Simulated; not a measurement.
# PrBNb3, PBE: a self-consistent calculation at fixed positions

Program: an electronic-structure code (development build), plane waves with its own PAW datasets. The cell is a known structure type with other elements put in, then strained and with its atoms displaced. It was generated, and needn't be a real material.

## Input

Lengths are in Å, energies in eV and positions fractional. Keys for the starting density, mixing and convergence are left out.

```yaml
crystal:
  lattice:
    - [4.379354, -0.025245, 0.020167]
    - [-0.025245, 4.261956, -0.014226]
    - [0.020167, -0.014226, 4.303053]
  atoms:
    - { symbol: Pr, position: [0.987551, 0.021818, 0.986726] }
    - { symbol: B, position: [0.482229, 0.503073, 0.519408] }
    - { symbol: Nb, position: [0.965423, 0.485197, 0.532541] }
    - { symbol: Nb, position: [0.462273, 0.988066, 0.505472] }
    - { symbol: Nb, position: [0.529791, 0.493952, 0.005411] }
kpoints:
  mp_grid: { grid: [4, 4, 4], shift: [0.0, 0.0, 0.5] }
magnetization:
  spin_polarized: true
scf:
  occupations: { method: cold, width: 0.0682 }
hamiltonian:
  pseudopotentials: { kind: paw }
  xc: pbe
basis:
  ecutwfc: 420
```

## Result

- Free energy: -20744.9747 eV per cell, -4148.9949 eV per atom (its zero depends on the PAW datasets)
- Energy extrapolated to zero smearing: -20744.9756 eV per cell
- Valence electrons: 55
- k-points at the start of the run: 32
- Spin: collinear
- Total spin moment of the cell: about 2.4 μB

Electrons near each atom are the smooth valence density's integral over a sphere (radii in Å: Pr 1.40, B 1.15, Nb 1.40). The spheres may overlap, only waves up to 11 Å⁻¹ are summed, and the values aren't ionic charges. The spin moments are the program's own, from other spheres that don't overlap.

| Atom | Electrons | Spin moment, μB |
|---|---|---|
| Pr 1 | 10.89 | 1.72 |
| B 2 | 3.62 | -0.01 |
| Nb 3 | 11.73 | 0.08 |
| Nb 4 | 11.73 | 0.07 |
| Nb 5 | 11.75 | 0.07 |

Long-wave Fourier components of the smooth valence density, as its integral over the cell times exp(-iG·r), in electrons:

| h k l | d, Å | Re | Im |
|---|---|---|---|
| 1 0 0 | 4.379 | -2.86 | 2.04 |
| 0 0 1 | 4.303 | -2.87 | 2.89 |
| 0 1 0 | 4.262 | -3.12 | -1.62 |
| 1 0 1 | 3.083 | 0.34 | 3.80 |
| 1 -1 0 | 3.072 | 0.21 | -2.12 |
| 1 0 -1 | 3.055 | 0.79 | 0.41 |
| 0 1 -1 | 3.038 | -0.04 | -0.34 |
| 1 1 0 | 3.037 | 0.95 | -5.51 |
| 0 1 1 | 3.018 | 0.28 | -1.62 |
| 1 -1 1 | 2.514 | 18.9 | 0.07 |
| 1 -1 -1 | 2.487 | 18.5 | 2.01 |
| 1 1 1 | 2.483 | 18.7 | 1.19 |
| 1 1 -1 | 2.479 | 17.8 | 3.00 |
| 2 0 0 | 2.189 | 15.7 | 2.87 |

This state isn't known to be the ground state. An open f shell has many self-consistent states, and a run often ends in a higher one.
